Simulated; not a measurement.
# Al2Ge2Na2, r2SCAN: a self-consistent calculation at fixed positions

Program: an electronic-structure code (development build), plane waves with its own PAW datasets. The cell is a slab in vacuum. It was generated, and needn't be a real material.

## Input

Lengths are in Å, energies in eV and positions fractional. Keys for the starting density, mixing and convergence are left out.

```yaml
crystal:
  lattice:
    - [4.30321, 0.0, 0.0]
    - [0.003237, 4.309512, 0.0]
    - [0.0, 0.0, 18.32602]
  atoms:
    - { symbol: Al, position: [0.787694, 0.266982, 0.357568] }
    - { symbol: Al, position: [0.327514, 0.790959, 0.355742] }
    - { symbol: Ge, position: [0.292982, 0.319194, 0.056104] }
    - { symbol: Ge, position: [0.815181, 0.77022, 0.278695] }
    - { symbol: Na, position: [0.202629, 0.188012, 0.217658] }
    - { symbol: Na, position: [0.765489, 0.682693, 0.110234] }
kpoints:
  mp_grid: { grid: [4, 4, 1], shift: [0.5, 0.0, 0.0] }
magnetization:
  spin_polarized: false
scf:
  occupations: { method: gaussian, width: 0.0156 }
  lower_state_search: "off"
hamiltonian:
  pseudopotentials: { kind: paw }
  xc: r2scan
basis:
  ecutwfc: 500
```

## Result

- Free energy: -12660.1067 eV per cell, -2110.0178 eV per atom (its zero depends on the PAW datasets)
- Energy extrapolated to zero smearing: -12660.1061 eV per cell
- Valence electrons: 52
- k-points at the start of the run: 8
- Spin: not polarised

Electrons near each atom are the smooth valence density's integral over a sphere (radii in Å: Al 1.40, Ge 1.40, Na 1.40). The spheres may overlap, only waves up to 11 Å⁻¹ are summed, and the values aren't ionic charges.

| Atom | Electrons |
|---|---|
| Al 1 | 1.86 |
| Al 2 | 1.88 |
| Ge 3 | 12.48 |
| Ge 4 | 13.05 |
| Na 5 | 8.33 |
| Na 6 | 8.28 |

Long-wave Fourier components of the smooth valence density, as its integral over the cell times exp(-iG·r), in electrons:

| h k l | d, Å | Re | Im |
|---|---|---|---|
| 0 0 1 | 18.326 | 15.6 | -37.2 |
| 0 0 2 | 9.163 | -9.74 | -10.9 |
| 0 0 3 | 6.109 | 7.63 | -2.24 |
| 0 0 4 | 4.582 | 6.20 | -17.7 |
| 0 1 0 | 4.309 | -3.37 | 0.89 |
| 1 0 0 | 4.303 | 4.13 | -0.08 |
| 0 1 1 | 4.195 | -1.47 | -8.45 |
| 0 1 -1 | 4.195 | -11.7 | -6.97 |
| 1 0 1 | 4.189 | 1.90 | -13.6 |
| 1 0 -1 | 4.189 | -6.72 | -2.05 |
| 0 1 2 | 3.900 | -14.3 | -4.97 |
| 0 1 -2 | 3.900 | -1.57 | -16.0 |
| 1 0 2 | 3.895 | -14.3 | -8.18 |
| 1 0 -2 | 3.895 | -2.02 | -11.4 |

This state isn't known to be the ground state.
